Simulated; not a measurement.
# Os4P8, r2SCAN: a self-consistent calculation at fixed positions

Program: an electronic-structure code (development build), plane waves with its own PAW datasets. The cell is strained, with displaced atoms. It was generated, and needn't be a real material.

## Input

Lengths are in Å, energies in eV and positions fractional. Keys for the starting density, mixing and convergence are left out.

```yaml
crystal:
  lattice:
    - [4.960826, -0.028253, -0.033755]
    - [-0.03264, 5.878488, -0.003083]
    - [-0.038561, -0.003049, 5.636539]
  atoms:
    - { symbol: Os, position: [0.002953, 0.004207, 0.02147] }
    - { symbol: Os, position: [0.003688, 0.99904, 0.48852] }
    - { symbol: Os, position: [0.506399, 0.511737, 0.253462] }
    - { symbol: Os, position: [0.490284, 0.517604, 0.759001] }
    - { symbol: P, position: [0.153423, 0.353695, 0.001478] }
    - { symbol: P, position: [0.164544, 0.379505, 0.493701] }
    - { symbol: P, position: [0.831448, 0.619988, 0.006557] }
    - { symbol: P, position: [0.836439, 0.646975, 0.508275] }
    - { symbol: P, position: [0.661278, 0.121267, 0.252763] }
    - { symbol: P, position: [0.681845, 0.109632, 0.755039] }
    - { symbol: P, position: [0.326803, 0.881788, 0.253829] }
    - { symbol: P, position: [0.346083, 0.887423, 0.747219] }
kpoints:
  mp_grid: { grid: [4, 3, 3], shift: [0.5, 0.5, 0.5] }
magnetization:
  spin_polarized: false
scf:
  occupations: { method: fermi_dirac }
  lower_state_search: "off"
hamiltonian:
  pseudopotentials: { kind: paw }
  xc: r2scan
basis:
  ecutwfc: 500
```

## Result

- Free energy: -51668.5475 eV per cell, -4305.7123 eV per atom (its zero depends on the PAW datasets)
- Energy extrapolated to zero smearing: -51668.5357 eV per cell
- Valence electrons: 104
- k-points at the start of the run: 18
- Spin: not polarised

Electrons near each atom are the smooth valence density's integral over a sphere (radii in Å: Os 1.40, P 1.39). The spheres may overlap, only waves up to 11 Å⁻¹ are summed, and the values aren't ionic charges.

| Atom | Electrons |
|---|---|
| Os 1 | 15.86 |
| Os 2 | 15.85 |
| Os 3 | 15.58 |
| Os 4 | 15.50 |
| P 5 | 5.30 |
| P 6 | 5.19 |
| P 7 | 5.37 |
| P 8 | 5.35 |
| P 9 | 5.36 |
| P 10 | 5.28 |
| P 11 | 5.62 |
| P 12 | 5.31 |

Long-wave Fourier components of the smooth valence density, as the integral over the cell of the density times exp(-iG·r), in electrons:

| h k l | d, Å | Re | Im |
|---|---|---|---|
| 0 1 0 | 5.878 | 1.28 | 2.26 |
| 0 0 1 | 5.636 | 0.29 | -2.99 |
| 1 0 0 | 4.960 | 0.40 | -0.46 |
| 0 1 -1 | 4.071 | 0.12 | 1.05 |
| 0 1 1 | 4.066 | -1.23 | -3.13 |
| 1 -1 0 | 3.812 | 37.6 | 2.36 |
| 1 1 0 | 3.770 | 36.3 | -2.79 |
| 1 0 -1 | 3.749 | -0.98 | 2.58 |
| 1 0 1 | 3.699 | 0.31 | -2.02 |
| 1 -1 -1 | 3.172 | 2.03 | 2.48 |
| 1 1 -1 | 3.150 | 0.90 | 1.05 |
| 1 -1 1 | 3.143 | -1.53 | -1.70 |
| 1 1 1 | 3.118 | -0.38 | -3.08 |
| 0 2 0 | 2.939 | 35.3 | -3.69 |

This state isn't known to be the ground state.
